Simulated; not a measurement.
# N4P2Li2, Hartree-Fock: a self-consistent calculation at fixed positions

Program: an electronic-structure code (development build), plane waves with its own PAW datasets. The cell matches entry 1540914 of the Crystallography Open Database, at 0.984 times its volume per atom.

## Input

Lengths are in Å, energies in eV and positions fractional. Keys for the starting density, mixing and convergence are left out.

```yaml
crystal:
  lattice:
    - [0.0, 4.550418, 0.0]
    - [4.550418, 0.0, 0.0]
    - [2.275209, 2.275209, -3.539877]
  atoms:
    - { symbol: "N", position: [0.375, 0.2949, 0.75] }
    - { symbol: "N", position: [0.7051, 0.125, 0.25] }
    - { symbol: "N", position: [0.875, 0.9551, 0.75] }
    - { symbol: "N", position: [0.0449, 0.625, 0.25] }
    - { symbol: P, position: [0.0, 0.0, 0.0] }
    - { symbol: P, position: [0.75, 0.25, 0.5] }
    - { symbol: Li, position: [0.5, 0.5, 0.0] }
    - { symbol: Li, position: [0.25, 0.75, 0.5] }
kpoints:
  mp_grid: { grid: [3, 3, 3], shift: [0, 0, 0] }
magnetization:
  spin_polarized: false
scf:
  occupations: { method: fermi_dirac }
hamiltonian:
  pseudopotentials: { kind: paw }
  xc: hf
basis:
  ecutwfc: 420
```

## Result

The hybrid ran on the mesh above. Its free energy and density were then corrected to a 5×5×5 mesh, by adding the change that a PBE run showed between the two meshes.

- Free energy: -3407.5851 eV per cell, -425.9481 eV per atom (its zero depends on the PAW datasets)
- Valence electrons: 36
- k-points at the start of the run: 6
- Spin: not polarised

Electrons near each atom are the smooth valence density's integral over a sphere (radii in Å: N 1.02, P 1.39, Li 1.40). The spheres may overlap, only waves up to 11 Å⁻¹ are summed, and the values aren't ionic charges.

| Atom | Electrons |
|---|---|
| N 1 | 5.49 |
| N 2 | 5.49 |
| N 3 | 5.49 |
| N 4 | 5.49 |
| P 5 | 7.73 |
| P 6 | 7.73 |
| Li 7 | 3.35 |
| Li 8 | 3.35 |

Long-wave Fourier components of the smooth valence density, as its integral over the cell times exp(-iG·r), in electrons:

| h k l | d, Å | Re | Im |
|---|---|---|---|
| 0 1 0 | 3.828 | 2.96 | -2.96 |
| 0 1 1 | 3.828 | 2.96 | 2.96 |
| 1 0 0 | 3.828 | 2.96 | 2.96 |
| 1 0 1 | 3.828 | 2.96 | -2.96 |
| 1 1 0 | 2.381 | 4.84 | 10.1 |
| 1 1 2 | 2.381 | 4.84 | -10.1 |
| 1 -1 1 | 2.381 | 4.84 | 10.1 |
| 1 -1 -1 | 2.381 | 4.84 | -10.1 |
| 0 2 1 | 2.275 | -3.67 | 0.00 |
| 2 0 1 | 2.275 | -3.67 | 0.00 |
| 0 1 2 | 2.095 | -2.81 | 2.81 |
| 0 1 -1 | 2.095 | -2.81 | -2.81 |
| 1 0 2 | 2.095 | -2.81 | -2.81 |
| 1 0 -1 | 2.095 | -2.81 | 2.81 |

This state isn't known to be the ground state.
